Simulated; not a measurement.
# C4O4, a composed functional: a self-consistent calculation at fixed positions

Program: an electronic-structure code (development build), plane waves with its own PAW datasets. The cell matches entry 1010305 of the Crystallography Open Database, at 1.000 times its volume per atom.

## Input

Lengths are in Å, energies in eV and positions fractional. Keys for the starting density, mixing and convergence are left out.

```yaml
crystal:
  lattice:
    - [5.63, 0.0, 0.0]
    - [0.0, 5.63, 0.0]
    - [0.0, 0.0, 5.63]
  atoms:
    - { symbol: C, position: [0.958, 0.958, 0.958] }
    - { symbol: C, position: [0.542, 0.042, 0.458] }
    - { symbol: C, position: [0.458, 0.542, 0.042] }
    - { symbol: C, position: [0.042, 0.458, 0.542] }
    - { symbol: O, position: [0.067, 0.067, 0.067] }
    - { symbol: O, position: [0.433, 0.933, 0.567] }
    - { symbol: O, position: [0.567, 0.433, 0.933] }
    - { symbol: O, position: [0.933, 0.567, 0.433] }
kpoints:
  mp_grid: { grid: [3, 3, 3], shift: [0.0, 0.0, 0.0] }
magnetization:
  spin_polarized: false
scf:
  occupations: { method: fermi_dirac }
  lower_state_search: "off"
hamiltonian:
  pseudopotentials: { kind: paw }
  xc: { exchange: { rpw86: 0.28, pbe: 0.72 }, correlation: vwn5 }
basis:
  ecutwfc: 420
```

## Result

- Free energy: -3330.4017 eV per cell, -416.3002 eV per atom (its zero depends on the PAW datasets)
- Energy extrapolated to zero smearing: -3330.4017 eV per cell
- Valence electrons: 40
- k-points at the start of the run: 4
- Spin: not polarised

Electrons near each atom are the smooth valence density's integral over a sphere (radii in Å: C 1.06, O 0.95). The spheres may overlap, only waves up to 11 Å⁻¹ are summed, and the values aren't ionic charges.

| Atom | Electrons |
|---|---|
| C 1 | 5.15 |
| C 2 | 5.15 |
| C 3 | 5.15 |
| C 4 | 5.15 |
| O 5 | 6.14 |
| O 6 | 6.14 |
| O 7 | 6.14 |
| O 8 | 6.14 |

Long-wave Fourier components of the smooth valence density, as its integral over the cell times exp(-iG·r), in electrons:

| h k l | d, Å | Re | Im |
|---|---|---|---|
| 0 1 1 | 3.981 | 0.00 | -4.44 |
| 0 1 -1 | 3.981 | 0.00 | -4.44 |
| 1 0 1 | 3.981 | 0.00 | -4.44 |
| 1 0 -1 | 3.981 | 0.00 | 4.44 |
| 1 1 0 | 3.981 | 0.00 | -4.44 |
| 1 -1 0 | 3.981 | 0.00 | -4.44 |
| 1 1 1 | 3.251 | 22.3 | 0.92 |
| 1 1 -1 | 3.251 | 22.3 | -0.92 |
| 1 -1 1 | 3.251 | 22.3 | -0.92 |
| 1 -1 -1 | 3.251 | 22.3 | 0.92 |
| 0 0 2 | 2.815 | 17.9 | 0.00 |
| 0 2 0 | 2.815 | 17.9 | 0.00 |
| 2 0 0 | 2.815 | 17.9 | 0.00 |
| 0 1 2 | 2.518 | 0.00 | -6.77 |

This state isn't known to be the ground state.
